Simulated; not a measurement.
# AsLiS4Zn, a composed functional: a self-consistent calculation at fixed positions

Program: an electronic-structure code (development build), plane waves with its own PAW datasets. The cell is a known structure type with other elements put in, at an estimated volume, with no exact symmetry. It was generated, and needn't be a real material.

## Input

Lengths are in Å, energies in eV and positions fractional. Keys for the starting density, mixing and convergence are left out.

```yaml
crystal:
  lattice:
    - [0.00012997, 5.87550488, -0.00262171]
    - [5.87817126, 0.00012997, -0.00142559]
    - [2.94025789, 2.93985377, -4.56548386]
  atoms:
    - { symbol: As, position: [0.751321, 0.253492, 0.498728] }
    - { symbol: Li, position: [0.505288, 0.503684, 0.988121] }
    - { symbol: S, position: [0.417115, 0.917817, 0.732648] }
    - { symbol: S, position: [0.07513, 0.137967, 0.274196] }
    - { symbol: S, position: [0.850234, 0.342814, 0.732743] }
    - { symbol: S, position: [0.666805, 0.577975, 0.274005] }
    - { symbol: Zn, position: [0.995307, 0.999849, 0.004503] }
kpoints:
  mp_grid: { grid: [4, 4, 4], shift: [0.0, 0.0, 0.5] }
magnetization:
  spin_polarized: false
scf:
  occupations: { method: fermi_dirac, width: 0.0117 }
  lower_state_search: "off"
hamiltonian:
  pseudopotentials: { kind: paw }
  xc: { exchange: { b88: 0.79, slater: 0.21 }, correlation: lyp }
basis:
  ecutwfc: 420
```

## Result

- Free energy: -11932.4309 eV per cell, -1704.6330 eV per atom (its zero depends on the PAW datasets)
- Energy extrapolated to zero smearing: -11932.4309 eV per cell
- Valence electrons: 54
- k-points at the start of the run: 32
- Spin: not polarised

Electrons near each atom are the smooth valence density's integral over a sphere (radii in Å: As 1.40, Li 1.40, S 1.32, Zn 1.40). The spheres may overlap, only waves up to 11 Å⁻¹ are summed, and the values aren't ionic charges.

| Atom | Electrons |
|---|---|
| As 1 | 15.22 |
| Li 2 | 2.77 |
| S 3 | 5.46 |
| S 4 | 5.48 |
| S 5 | 5.53 |
| S 6 | 5.62 |
| Zn 7 | 11.26 |

Long-wave Fourier components of the smooth valence density, as its integral over the cell times exp(-iG·r), in electrons:

| h k l | d, Å | Re | Im |
|---|---|---|---|
| 0 1 1 | 4.943 | 8.26 | 14.8 |
| 1 0 1 | 4.942 | 8.17 | -15.9 |
| 0 1 0 | 4.941 | 7.99 | -15.2 |
| 1 0 0 | 4.938 | 8.47 | 16.0 |
| 0 0 1 | 4.564 | -2.22 | -0.16 |
| 1 1 1 | 4.156 | -0.61 | 0.61 |
| 1 -1 0 | 4.155 | -0.79 | -0.32 |
| 1 1 2 | 3.074 | 20.7 | 10.1 |
| 1 -1 1 | 3.073 | 19.8 | -9.87 |
| 1 -1 -1 | 3.072 | 20.8 | 10.7 |
| 1 1 0 | 3.071 | 20.7 | -10.5 |
| 0 2 1 | 2.939 | 10.7 | -1.01 |
| 2 0 1 | 2.938 | 11.1 | 0.62 |
| 1 0 2 | 2.703 | 5.71 | 7.50 |

This state isn't known to be the ground state.
